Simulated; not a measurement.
# WSr2ZnO6, r2SCAN with spin-orbit coupling: a self-consistent calculation at fixed positions

Program: an electronic-structure code (development build), plane waves with its own PAW datasets. The cell is a known structure type with other elements put in, at an estimated volume. It was generated, and needn't be a real material.

## Input

Lengths are in Å, energies in eV and positions fractional. Keys for the starting density, mixing and convergence are left out.

```yaml
crystal:
  lattice:
    - [0.0, 3.993757, 3.993757]
    - [3.993757, 0.0, 3.993757]
    - [3.993757, 3.993757, 0.0]
  atoms:
    - { symbol: W, position: [0.0, 0.0, 0.0] }
    - { symbol: Sr, position: [0.25, 0.25, 0.25] }
    - { symbol: Sr, position: [0.75, 0.75, 0.75] }
    - { symbol: Zn, position: [0.5, 0.5, 0.5] }
    - { symbol: O, position: [0.776, 0.224, 0.224] }
    - { symbol: O, position: [0.224, 0.776, 0.224] }
    - { symbol: O, position: [0.224, 0.776, 0.776] }
    - { symbol: O, position: [0.776, 0.224, 0.776] }
    - { symbol: O, position: [0.224, 0.224, 0.776] }
    - { symbol: O, position: [0.776, 0.776, 0.224] }
kpoints:
  mp_grid: { grid: [4, 4, 4], shift: [0.0, 0.0, 0.0] }
magnetization:
  noncollinear: true
  spin_orbit: true
scf:
  occupations: { method: fermi_dirac }
hamiltonian:
  pseudopotentials: { kind: paw_fr }
  xc: r2scan
basis:
  ecutwfc: 500
```

## Result

- Free energy: -24218.2985 eV per cell, -2421.8299 eV per atom (its zero depends on the PAW datasets)
- Energy extrapolated to zero smearing: -24218.2985 eV per cell
- Valence electrons: 82
- k-points at the start of the run: 8
- Spin: spinor wavefunctions, with every site's spin moment under 0.01 μB

Electrons near each atom are the smooth valence density's integral over a sphere (radii in Å: W 1.40, Sr 1.40, Zn 1.40, O 0.95). The spheres may overlap, only waves up to 11 Å⁻¹ are summed, and the values aren't ionic charges.

| Atom | Electrons |
|---|---|
| W 1 | 15.20 |
| Sr 2 | 7.98 |
| Sr 3 | 7.98 |
| Zn 4 | 11.15 |
| O 5 | 5.88 |
| O 6 | 5.88 |
| O 7 | 5.88 |
| O 8 | 5.88 |
| O 9 | 5.88 |
| O 10 | 5.88 |

Long-wave Fourier components of the smooth valence density, as its integral over the cell times exp(-iG·r), in electrons:

| h k l | d, Å | Re | Im |
|---|---|---|---|
| 0 0 1 | 4.612 | 5.38 | 0.00 |
| 0 1 0 | 4.612 | 5.38 | 0.00 |
| 1 0 0 | 4.612 | 5.38 | 0.00 |
| 1 1 1 | 4.612 | 5.38 | 0.00 |
| 0 1 1 | 3.994 | 17.5 | 0.00 |
| 1 0 1 | 3.994 | 17.5 | 0.00 |
| 1 1 0 | 3.994 | 17.5 | 0.00 |
| 0 1 -1 | 2.824 | 15.5 | 0.00 |
| 1 0 -1 | 2.824 | 15.5 | 0.00 |
| 1 1 2 | 2.824 | 15.5 | 0.00 |
| 1 2 1 | 2.824 | 15.5 | 0.00 |
| 1 -1 0 | 2.824 | 15.5 | 0.00 |
| 2 1 1 | 2.824 | 15.5 | 0.00 |
| 1 1 -1 | 2.408 | -3.14 | 0.00 |

This state isn't known to be the ground state.
